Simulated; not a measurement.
# Si4Nd2, PBE +U: a self-consistent calculation at fixed positions

Program: an electronic-structure code (development build), plane waves with its own PAW datasets. The cell is strained, with displaced atoms. It was generated, and needn't be a real material.

## Input

Lengths are in Å, energies in eV and positions fractional. Keys for the starting density, mixing and convergence are left out.

```yaml
crystal:
  lattice:
    - [0.029906, 4.048991, 0.041313]
    - [3.976609, 0.029906, 0.061419]
    - [1.901964, 1.971313, -6.53956]
  atoms:
    - { symbol: Si, position: [0.419402, 0.426643, 0.193771], spin: 0.0 }
    - { symbol: Si, position: [0.166378, 0.661079, 0.646231], spin: 0.0 }
    - { symbol: Si, position: [0.386058, 0.903312, 0.303573], spin: 0.0 }
    - { symbol: Si, position: [0.574715, 0.581337, 0.829867], spin: 0.0 }
    - { symbol: Nd, position: [0.953782, 0.987892, 0.027584], spin: 3.0 }
    - { symbol: Nd, position: [0.745711, 0.298892, 0.497203], spin: -3.0 }
kpoints:
  mp_grid: { grid: [5, 5, 3], shift: [0.5, 0.5, 0.0] }
magnetization:
  spin_polarized: true
scf:
  occupations: { method: gaussian, width: 0.0117 }
hamiltonian:
  pseudopotentials: { kind: paw }
  xc: pbe
  hubbard:
    projectors: all-electron-ortho-atomic
    sites: [{ species: Nd, l: f, u_eff: 6.5 }]
basis:
  ecutwfc: 420
```

## Result

- Free energy: -17204.7852 eV per cell, -2867.4642 eV per atom (its zero depends on the PAW datasets)
- Energy extrapolated to zero smearing: -17204.7852 eV per cell
- Valence electrons: 44
- k-points at the start of the run: 38
- Spin: collinear
- Total spin moment of the cell: about 0.0 μB

Electrons near each atom are the smooth valence density's integral over a sphere (radii in Å: Si 1.40, Nd 1.40). The spheres may overlap, only waves up to 11 Å⁻¹ are summed, and the values aren't ionic charges. The spin moments are the program's own, from other spheres that don't overlap.

| Atom | Electrons | Spin moment, μB |
|---|---|---|
| Si 1 | 4.15 | 0.00 |
| Si 2 | 3.73 | 0.00 |
| Si 3 | 4.27 | 0.00 |
| Si 4 | 3.66 | 0.00 |
| Nd 5 | 11.74 | 2.93 |
| Nd 6 | 11.76 | -2.98 |

Long-wave Fourier components of the smooth valence density, as its integral over the cell times exp(-iG·r), in electrons:

| h k l | d, Å | Re | Im |
|---|---|---|---|
| 0 0 1 | 6.588 | -0.53 | -2.91 |
| 1 0 0 | 3.892 | 4.10 | 8.14 |
| 1 0 1 | 3.848 | 5.89 | -3.83 |
| 0 1 0 | 3.838 | 3.18 | -4.78 |
| 0 1 1 | 3.774 | 7.77 | 4.06 |
| 0 0 2 | 3.294 | 10.7 | -2.45 |
| 1 0 -1 | 3.007 | 5.88 | -4.03 |
| 0 1 -1 | 2.993 | 8.74 | 8.34 |
| 1 0 2 | 2.947 | 6.51 | 5.69 |
| 0 1 2 | 2.903 | 4.70 | -7.28 |
| 1 1 1 | 2.857 | 0.24 | 3.04 |
| 1 -1 0 | 2.816 | 0.18 | -0.71 |
| 1 1 0 | 2.656 | 11.3 | 0.40 |
| 1 -1 1 | 2.596 | 11.2 | 2.09 |

This state isn't known to be the ground state. An open f shell has many self-consistent states, and a run often ends in a higher one.
